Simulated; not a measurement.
# Pd2La2Se2O2, BLYP with spin-orbit coupling: a self-consistent calculation at fixed positions

Program: an electronic-structure code (development build), plane waves with its own PAW datasets. The cell is a known structure type with other elements put in, at an estimated volume. It was generated, and needn't be a real material.

## Input

Lengths are in Å, energies in eV and positions fractional. Keys for the starting density, mixing and convergence are left out.

```yaml
crystal:
  lattice:
    - [4.065954, 0.0, 0.0]
    - [0.0, 4.065954, 0.0]
    - [0.0, 0.0, 8.794978]
  atoms:
    - { symbol: Pd, position: [0.25, 0.75, 0.5], spin: 1, spin_axis: [0.0, 0.0, 1.0] }
    - { symbol: Pd, position: [0.75, 0.25, 0.5], spin: 1, spin_axis: [0.0, 0.0, 1.0] }
    - { symbol: La, position: [0.25, 0.25, 0.1398] }
    - { symbol: La, position: [0.75, 0.75, 0.8602] }
    - { symbol: Se, position: [0.25, 0.25, 0.6698] }
    - { symbol: Se, position: [0.75, 0.75, 0.3302] }
    - { symbol: O, position: [0.25, 0.75, 0.0] }
    - { symbol: O, position: [0.75, 0.25, 0.0] }
kpoints:
  mp_grid: { grid: [5, 5, 2], shift: [0.0, 0.0, 0.5] }
magnetization:
  noncollinear: true
  spin_orbit: true
scf:
  occupations: { method: fermi_dirac }
hamiltonian:
  pseudopotentials: { kind: paw_fr }
  xc: blyp
basis:
  ecutwfc: 420
```

## Result

- Free energy: -38637.7716 eV per cell, -4829.7214 eV per atom (its zero depends on the PAW datasets)
- Energy extrapolated to zero smearing: -38637.6602 eV per cell
- Valence electrons: 102
- k-points at the start of the run: 6
- Spin: spinor wavefunctions, with every site's spin moment under 0.01 μB

Electrons near each atom are the smooth valence density's integral over a sphere (radii in Å: Pd 1.40, La 1.40, Se 1.40, O 0.95). The spheres may overlap, only waves up to 11 Å⁻¹ are summed, and the values aren't ionic charges.

| Atom | Electrons |
|---|---|
| Pd 1 | 17.46 |
| Pd 2 | 17.46 |
| La 3 | 8.28 |
| La 4 | 8.28 |
| Se 5 | 15.26 |
| Se 6 | 15.26 |
| O 7 | 5.73 |
| O 8 | 5.73 |

Long-wave Fourier components of the smooth valence density, as its integral over the cell times exp(-iG·r), in electrons:

| h k l | d, Å | Re | Im |
|---|---|---|---|
| 0 0 1 | 8.795 | -24.8 | 0.00 |
| 0 0 2 | 4.397 | 23.4 | 0.00 |
| 0 1 1 | 3.691 | 13.1 | 0.00 |
| 0 1 -1 | 3.691 | -13.1 | 0.00 |
| 1 0 1 | 3.691 | 13.1 | 0.00 |
| 1 0 -1 | 3.691 | -13.1 | 0.00 |
| 0 1 2 | 2.985 | -26.2 | 0.00 |
| 0 1 -2 | 2.985 | 26.2 | 0.00 |
| 1 0 2 | 2.985 | -26.2 | 0.00 |
| 1 0 -2 | 2.985 | 26.2 | 0.00 |
| 0 0 3 | 2.932 | 0.70 | 0.00 |
| 1 1 0 | 2.875 | 2.74 | 0.00 |
| 1 -1 0 | 2.875 | -2.74 | 0.00 |
| 1 1 1 | 2.733 | -7.52 | 0.00 |

This state isn't known to be the ground state.
